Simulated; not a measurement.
# CuCl2Ca2O2, r2SCAN +U: a self-consistent calculation at fixed positions

Program: an electronic-structure code (development build), plane waves with its own PAW datasets. The cell is strained, with displaced atoms. It was generated, and needn't be a real material.

## Input

Lengths are in Å, energies in eV and positions fractional. Keys for the starting density, mixing and convergence are left out.

```yaml
crystal:
  lattice:
    - [-0.020372, 3.753333, -0.009935]
    - [3.756989, -0.020372, -0.004118]
    - [1.876311, 1.885787, -7.310941]
  atoms:
    - { symbol: Cu, position: [0.511682, 0.49071, 0.991799], spin: -1.0 }
    - { symbol: Cl, position: [0.30065, 0.323496, 0.365588], spin: 0.6 }
    - { symbol: Cl, position: [0.687361, 0.676965, 0.625266], spin: 0.6 }
    - { symbol: Ca, position: [0.111213, 0.103183, 0.790049], spin: 0.6 }
    - { symbol: Ca, position: [0.900369, 0.899239, 0.208498], spin: 0.6 }
    - { symbol: O, position: [0.502201, 0.992544, 0.994664], spin: 0.6 }
    - { symbol: O, position: [0.999571, 0.506174, 0.001858], spin: 0.6 }
kpoints:
  mp_grid: { grid: [5, 5, 3], shift: [0.5, 0.5, 0.0] }
magnetization:
  spin_polarized: true
scf:
  occupations: { method: fermi_dirac }
  lower_state_search: "off"
hamiltonian:
  pseudopotentials: { kind: paw }
  xc: r2scan
  hubbard:
    projectors: all-electron-ortho-atomic
    sites: [{ species: Cu, l: d, u: 3.91, j: 0.58 }]
basis:
  ecutwfc: 500
```

## Result

- Free energy: -13588.8942 eV per cell, -1941.2706 eV per atom (its zero depends on the PAW datasets)
- Valence electrons: 65
- Spin: collinear
- Total spin moment of the cell: about -0.7 μB

Electrons near each atom are the smooth valence density's integral over a sphere (radii in Å: Cu 1.40, Cl 1.28, Ca 1.40, O 0.95). The spheres may overlap, only waves up to 11 Å⁻¹ are summed, and the values aren't ionic charges. The spin moments are the program's own, from other spheres that don't overlap.

| Atom | Electrons | Spin moment, μB |
|---|---|---|
| Cu 1 | 19.71 | -0.49 |
| Cl 2 | 6.32 | 0.00 |
| Cl 3 | 6.31 | 0.00 |
| Ca 4 | 8.53 | 0.00 |
| Ca 5 | 8.53 | 0.00 |
| O 6 | 5.80 | -0.08 |
| O 7 | 5.80 | -0.08 |

Eigenvalues of the Hubbard occupation matrices (spin up; spin down):

- Cu 1 3d: 0.50 0.98 1.00 1.00 1.00; 0.94 0.98 1.00 1.00 1.00

Long-wave Fourier components of the smooth valence density, as the integral over the cell of the density times exp(-iG·r), in electrons:

| h k l | d, Å | Re | Im |
|---|---|---|---|
| 0 0 1 | 7.304 | 25.4 | 0.82 |
| 0 0 2 | 3.652 | 13.8 | 1.70 |
| 0 1 1 | 3.640 | -8.46 | -1.16 |
| 1 0 1 | 3.640 | -9.23 | -0.40 |
| 0 1 0 | 3.636 | -9.12 | -0.56 |
| 1 0 0 | 3.630 | -8.42 | 0.73 |
| 1 0 2 | 2.980 | -12.0 | -0.01 |
| 0 1 2 | 2.978 | -12.3 | -1.16 |
| 0 1 -1 | 2.971 | -11.8 | -0.07 |
| 1 0 -1 | 2.965 | -12.2 | 2.33 |
| 1 -1 0 | 2.670 | 21.2 | -1.79 |
| 1 1 1 | 2.641 | 21.1 | 0.41 |
| 1 -1 1 | 2.509 | 4.76 | -1.36 |
| 1 -1 -1 | 2.506 | 3.41 | -2.38 |

This state isn't known to be the ground state.
